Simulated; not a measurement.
# AgHg2Ti, PBE: a self-consistent calculation at fixed positions

Program: an electronic-structure code (development build), plane waves with its own PAW datasets. The cell is strained, with displaced atoms. It was generated, and needn't be a real material.

## Input

Lengths are in Å, energies in eV and positions fractional. Keys for the starting density, mixing and convergence are left out.

```yaml
crystal:
  lattice:
    - [4.373922, -0.171999, -0.061836]
    - [-0.171999, 4.090886, -0.111975]
    - [-0.060494, -0.109547, 4.338205]
  atoms:
    - { symbol: Ag, position: [0.992772, 0.959824, 0.023223] }
    - { symbol: Hg, position: [0.000431, 0.48927, 0.49839] }
    - { symbol: Hg, position: [0.514173, 0.980652, 0.447422] }
    - { symbol: Ti, position: [0.496941, 0.508453, 0.013282] }
kpoints:
  mp_grid: { grid: [4, 5, 4], shift: [0.5, 0.0, 0.5] }
magnetization:
  spin_polarized: false
scf:
  occupations: { method: cold, width: 0.0413 }
  lower_state_search: "off"
hamiltonian:
  pseudopotentials: { kind: paw }
  xc: pbe
basis:
  ecutwfc: 420
```

## Result

- Free energy: -37716.2293 eV per cell, -9429.0573 eV per atom (its zero depends on the PAW datasets)
- Energy extrapolated to zero smearing: -37716.2292 eV per cell
- Valence electrons: 71
- k-points at the start of the run: 40
- Spin: not polarised

Electrons near each atom are the smooth valence density's integral over a sphere (radii in Å: Ag 1.40, Hg 1.40, Ti 1.40). The spheres may overlap, only waves up to 11 Å⁻¹ are summed, and the values aren't ionic charges.

| Atom | Electrons |
|---|---|
| Ag 1 | 18.14 |
| Hg 2 | 18.69 |
| Hg 3 | 18.74 |
| Ti 4 | 10.66 |

Long-wave Fourier components of the smooth valence density, as its integral over the cell times exp(-iG·r), in electrons:

| h k l | d, Å | Re | Im |
|---|---|---|---|
| 1 0 0 | 4.361 | 6.35 | 1.89 |
| 0 0 1 | 4.332 | -6.23 | -8.27 |
| 0 1 0 | 4.077 | 5.65 | 5.08 |
| 1 0 -1 | 3.123 | 4.21 | -3.41 |
| 1 -1 0 | 3.109 | -5.34 | 1.48 |
| 0 1 -1 | 3.053 | 4.73 | 8.10 |
| 1 0 1 | 3.026 | 5.02 | 2.15 |
| 0 1 1 | 2.891 | 6.49 | -2.04 |
| 1 1 0 | 2.863 | -5.39 | 2.15 |
| 1 -1 1 | 2.549 | 37.8 | -3.25 |
| 1 -1 -1 | 2.503 | 36.2 | -5.91 |
| 1 1 -1 | 2.456 | 35.6 | 2.41 |
| 1 1 1 | 2.326 | 34.0 | 4.98 |
| 2 0 0 | 2.181 | 32.1 | -0.55 |

This state isn't known to be the ground state.
